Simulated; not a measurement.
# O12Ti4Cd4, PBE +U: a self-consistent calculation at fixed positions

Program: an electronic-structure code (development build), plane waves with its own PAW datasets. The cell is a known structure type with other elements put in, at an estimated volume. It was generated, and needn't be a real material.

## Input

Lengths are in Å, energies in eV and positions fractional. Keys for the starting density, mixing and convergence are left out.

```yaml
crystal:
  lattice:
    - [0.0, 6.12124634, 4.46979465]
    - [-2.65057899, 4.59093724, 0.0]
    - [5.30115798, 3.06062815, -4.46979465]
  atoms:
    - { symbol: O, position: [0.2075, 0.085, 0.4575] }
    - { symbol: O, position: [0.7075, 0.085, 0.9575] }
    - { symbol: O, position: [0.0, 0.915, 0.25] }
    - { symbol: O, position: [0.5, 0.915, 0.75] }
    - { symbol: O, position: [0.2925, 0.5, 0.5425] }
    - { symbol: O, position: [0.7925, 0.5, 0.0425] }
    - { symbol: O, position: [0.0, 0.085, 0.75] }
    - { symbol: O, position: [0.5, 0.085, 0.25] }
    - { symbol: O, position: [0.2925, 0.915, 0.0425] }
    - { symbol: O, position: [0.7925, 0.915, 0.5425] }
    - { symbol: O, position: [0.2075, 0.5, 0.9575] }
    - { symbol: O, position: [0.7075, 0.5, 0.4575] }
    - { symbol: Ti, position: [0.0, 0.0, 0.0] }
    - { symbol: Ti, position: [0.5, 0.0, 0.5] }
    - { symbol: Ti, position: [0.0, 0.0, 0.5] }
    - { symbol: Ti, position: [0.5, 0.0, 0.0] }
    - { symbol: Cd, position: [0.0, 0.5, 0.25] }
    - { symbol: Cd, position: [0.5, 0.5, 0.75] }
    - { symbol: Cd, position: [0.0, 0.5, 0.75] }
    - { symbol: Cd, position: [0.5, 0.5, 0.25] }
kpoints:
  mp_grid: { grid: [4, 5, 3], shift: [0.0, 0.0, 0.0] }
magnetization:
  spin_polarized: false
scf:
  occupations: { method: fermi_dirac }
hamiltonian:
  pseudopotentials: { kind: paw }
  xc: pbe
  hubbard:
    projectors: all-electron-ortho-atomic
    sites:
      - { species: Ti, l: d, u_eff: 2.4 }
      - { species: O, l: p, u_eff: 3.84 }
basis:
  ecutwfc: 420
```

## Result

- Free energy: -49814.4532 eV per cell, -2490.7227 eV per atom (its zero depends on the PAW datasets)
- Energy extrapolated to zero smearing: -49814.4532 eV per cell
- Valence electrons: 200
- k-points at the start of the run: 31
- Spin: not polarised

Electrons near each atom are the smooth valence density's integral over a sphere (radii in Å: O 0.95, Ti 1.40, Cd 1.40). The spheres may overlap, only waves up to 11 Å⁻¹ are summed, and the values aren't ionic charges.

| Atom | Electrons |
|---|---|
| O 1 | 5.80 |
| O 2 | 5.80 |
| O 3 | 5.80 |
| O 4 | 5.80 |
| O 5 | 5.80 |
| O 6 | 5.80 |
| O 7 | 5.80 |
| O 8 | 5.80 |
| O 9 | 5.80 |
| O 10 | 5.80 |
| O 11 | 5.80 |
| O 12 | 5.80 |
| Ti 13 | 11.93 |
| Ti 14 | 11.93 |
| Ti 15 | 11.93 |
| Ti 16 | 11.93 |
| Cd 17 | 18.66 |
| Cd 18 | 18.66 |
| Cd 19 | 18.66 |
| Cd 20 | 18.66 |

Eigenvalues of the Hubbard occupation matrices (for one spin):

- O 1 2p: 0.83 0.86 0.89
- O 2 2p: 0.83 0.86 0.89
- O 3 2p: 0.83 0.86 0.89
- O 4 2p: 0.83 0.86 0.89
- O 5 2p: 0.83 0.86 0.89
- O 6 2p: 0.83 0.86 0.89
- O 7 2p: 0.83 0.86 0.89
- O 8 2p: 0.83 0.86 0.89
- O 9 2p: 0.83 0.86 0.89
- O 10 2p: 0.83 0.86 0.89
- O 11 2p: 0.83 0.86 0.89
- O 12 2p: 0.83 0.86 0.89
- Ti 13 3d: 0.15 0.15 0.16 0.29 0.29
- Ti 14 3d: 0.15 0.15 0.16 0.29 0.29
- Ti 15 3d: 0.15 0.15 0.16 0.29 0.29
- Ti 16 3d: 0.15 0.15 0.16 0.29 0.29

Long-wave Fourier components of the smooth valence density, as the integral over the cell of the density times exp(-iG·r), in electrons:

| h k l | d, Å | Re | Im |
|---|---|---|---|
| 0 0 2 | 3.788 | -13.3 | 0.00 |
| 2 1 0 | 3.788 | -13.3 | 0.00 |
| 0 1 0 | 3.788 | -13.3 | 0.00 |
| 2 1 -2 | 2.707 | 63.6 | 0.00 |
| 0 1 2 | 2.707 | 63.6 | 0.00 |
| 2 0 0 | 2.707 | 63.6 | 0.00 |
| 2 1 2 | 2.651 | 54.0 | 0.00 |
| 0 1 -2 | 2.651 | 54.0 | 0.00 |
| 2 2 0 | 2.651 | 54.0 | 0.00 |
| 1 1 3 | 2.280 | -27.4 | 0.00 |
| 1 1 -3 | 2.280 | 27.4 | 0.00 |
| 3 2 -1 | 2.280 | -27.4 | 0.00 |
| 1 2 1 | 2.280 | 27.4 | 0.00 |
| 3 1 1 | 2.280 | 27.4 | 0.00 |

This state isn't known to be the ground state.
